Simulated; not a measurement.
# HSe2Na, B3LYP: a self-consistent calculation at fixed positions

Program: an electronic-structure code (development build), plane waves with its own PAW datasets. The cell is a known structure type with other elements put in, at an estimated volume. It was generated, and needn't be a real material.

## Input

Lengths are in Å, energies in eV and positions fractional. Keys for the starting density, mixing and convergence are left out.

```yaml
crystal:
  lattice:
    - [2.027311, 3.511403, 0.0]
    - [-2.027311, 3.511403, 0.0]
    - [0.0, -2.340931, 5.349358]
  atoms:
    - { symbol: H, position: [0.5, 0.5, 0.5] }
    - { symbol: Se, position: [0.4176, 0.4176, 0.2528] }
    - { symbol: Se, position: [0.5824, 0.5824, 0.7472] }
    - { symbol: Na, position: [0.0, 0.0, 0.0] }
kpoints:
  mp_grid: { grid: [3, 3, 2], shift: [0, 0, 0] }
magnetization:
  spin_polarized: false
scf:
  occupations: { method: fermi_dirac, width: 0.1206 }
hamiltonian:
  pseudopotentials: { kind: paw }
  xc: b3lyp
basis:
  ecutwfc: 420
```

## Result

The hybrid ran on the mesh above. Its free energy and density were then corrected to a 5×5×4 mesh, by adding the change that a BLYP run showed between the two meshes.

- Free energy: -12461.4644 eV per cell, -3115.3661 eV per atom (its zero depends on the PAW datasets)
- Valence electrons: 42
- k-points at the start of the run: 8
- Spin: not polarised

Electrons near each atom are the smooth valence density's integral over a sphere (radii in Å: H 0.66, Se 1.40, Na 1.40). The spheres may overlap, only waves up to 11 Å⁻¹ are summed, and the values aren't ionic charges.

| Atom | Electrons |
|---|---|
| H 1 | 1.11 |
| Se 2 | 15.32 |
| Se 3 | 15.32 |
| Na 4 | 8.54 |

Long-wave Fourier components of the smooth valence density, as its integral over the cell times exp(-iG·r), in electrons:

| h k l | d, Å | Re | Im |
|---|---|---|---|
| 0 0 1 | 5.349 | 6.59 | 0.00 |
| 1 1 -1 | 3.430 | -14.0 | 0.00 |
| 0 1 0 | 3.430 | -14.0 | 0.00 |
| 1 0 0 | 3.430 | -14.0 | 0.00 |
| 1 1 0 | 3.217 | 19.0 | 0.00 |
| 0 1 -1 | 3.217 | 19.1 | 0.00 |
| 1 0 -1 | 3.217 | 19.1 | 0.00 |
| 0 0 2 | 2.675 | -13.9 | 0.00 |
| 1 1 -2 | 2.642 | -2.68 | 0.00 |
| 0 1 1 | 2.642 | -2.69 | 0.00 |
| 1 0 1 | 2.642 | -2.69 | 0.00 |
| 0 1 -2 | 2.369 | 21.1 | 0.00 |
| 1 0 -2 | 2.369 | 21.1 | 0.00 |
| 1 1 1 | 2.369 | 21.1 | 0.00 |

This state isn't known to be the ground state.
